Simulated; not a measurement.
# Bi2YIPd4, revPBE with spin-orbit coupling: a self-consistent calculation at fixed positions

Program: an electronic-structure code (development build), plane waves with its own PAW datasets. The cell is a known structure type with other elements put in, at an estimated volume. It was generated, and needn't be a real material.

## Input

Lengths are in Å, energies in eV and positions fractional. Keys for the starting density, mixing and convergence are left out.

```yaml
crystal:
  lattice:
    - [4.13733457, 0.0, 0.0]
    - [0.0, 4.13733457, 0.0]
    - [0.0, 0.0, 10.13926567]
  atoms:
    - { symbol: Bi, position: [0.5, 0.5, 0.7414] }
    - { symbol: Bi, position: [0.5, 0.5, 0.2586] }
    - { symbol: "Y", position: [0.0, 0.0, 0.0] }
    - { symbol: I, position: [0.0, 0.0, 0.5] }
    - { symbol: Pd, position: [0.5, 0.0, 0.858], spin: 1, spin_axis: [0.0, 0.0, 1.0] }
    - { symbol: Pd, position: [0.0, 0.5, 0.858], spin: 1, spin_axis: [0.0, 0.0, 1.0] }
    - { symbol: Pd, position: [0.5, 0.0, 0.142], spin: 1, spin_axis: [0.0, 0.0, 1.0] }
    - { symbol: Pd, position: [0.0, 0.5, 0.142], spin: 1, spin_axis: [0.0, 0.0, 1.0] }
kpoints:
  mp_grid: { grid: [4, 4, 2], shift: [0.0, 0.0, 0.0] }
magnetization:
  noncollinear: true
  spin_orbit: true
scf:
  occupations: { method: fermi_dirac }
hamiltonian:
  pseudopotentials: { kind: paw_fr }
  xc: revpbe
basis:
  ecutwfc: 420
```

## Result

- Free energy: -64190.7571 eV per cell, -8023.8446 eV per atom (its zero depends on the PAW datasets)
- Energy extrapolated to zero smearing: -64190.6904 eV per cell
- Valence electrons: 130
- k-points at the start of the run: 12
- Spin: spinor wavefunctions, with every site's spin moment under 0.01 μB

Electrons near each atom are the smooth valence density's integral over a sphere (radii in Å: Bi 1.40, Y 1.40, I 1.40, Pd 1.40). The spheres may overlap, only waves up to 11 Å⁻¹ are summed, and the values aren't ionic charges.

| Atom | Electrons |
|---|---|
| Bi 1 | 13.47 |
| Bi 2 | 13.47 |
| Y 3 | 9.79 |
| I 4 | 15.05 |
| Pd 5 | 17.92 |
| Pd 6 | 17.92 |
| Pd 7 | 17.92 |
| Pd 8 | 17.92 |

Long-wave Fourier components of the smooth valence density, as its integral over the cell times exp(-iG·r), in electrons:

| h k l | d, Å | Re | Im |
|---|---|---|---|
| 0 0 1 | 10.139 | 35.8 | 0.00 |
| 0 0 2 | 5.070 | -13.9 | 0.00 |
| 0 1 0 | 4.137 | -0.84 | 0.00 |
| 1 0 0 | 4.137 | -0.84 | 0.00 |
| 0 1 1 | 3.831 | -4.33 | 0.00 |
| 0 1 -1 | 3.831 | -4.33 | 0.00 |
| 1 0 1 | 3.831 | -4.33 | 0.00 |
| 1 0 -1 | 3.831 | -4.33 | 0.00 |
| 0 0 3 | 3.380 | -47.6 | 0.00 |
| 0 1 2 | 3.205 | 33.2 | 0.00 |
| 0 1 -2 | 3.205 | 33.2 | 0.00 |
| 1 0 2 | 3.205 | 33.2 | 0.00 |
| 1 0 -2 | 3.205 | 33.2 | 0.00 |
| 1 1 0 | 2.925 | -15.2 | 0.00 |

This state isn't known to be the ground state.
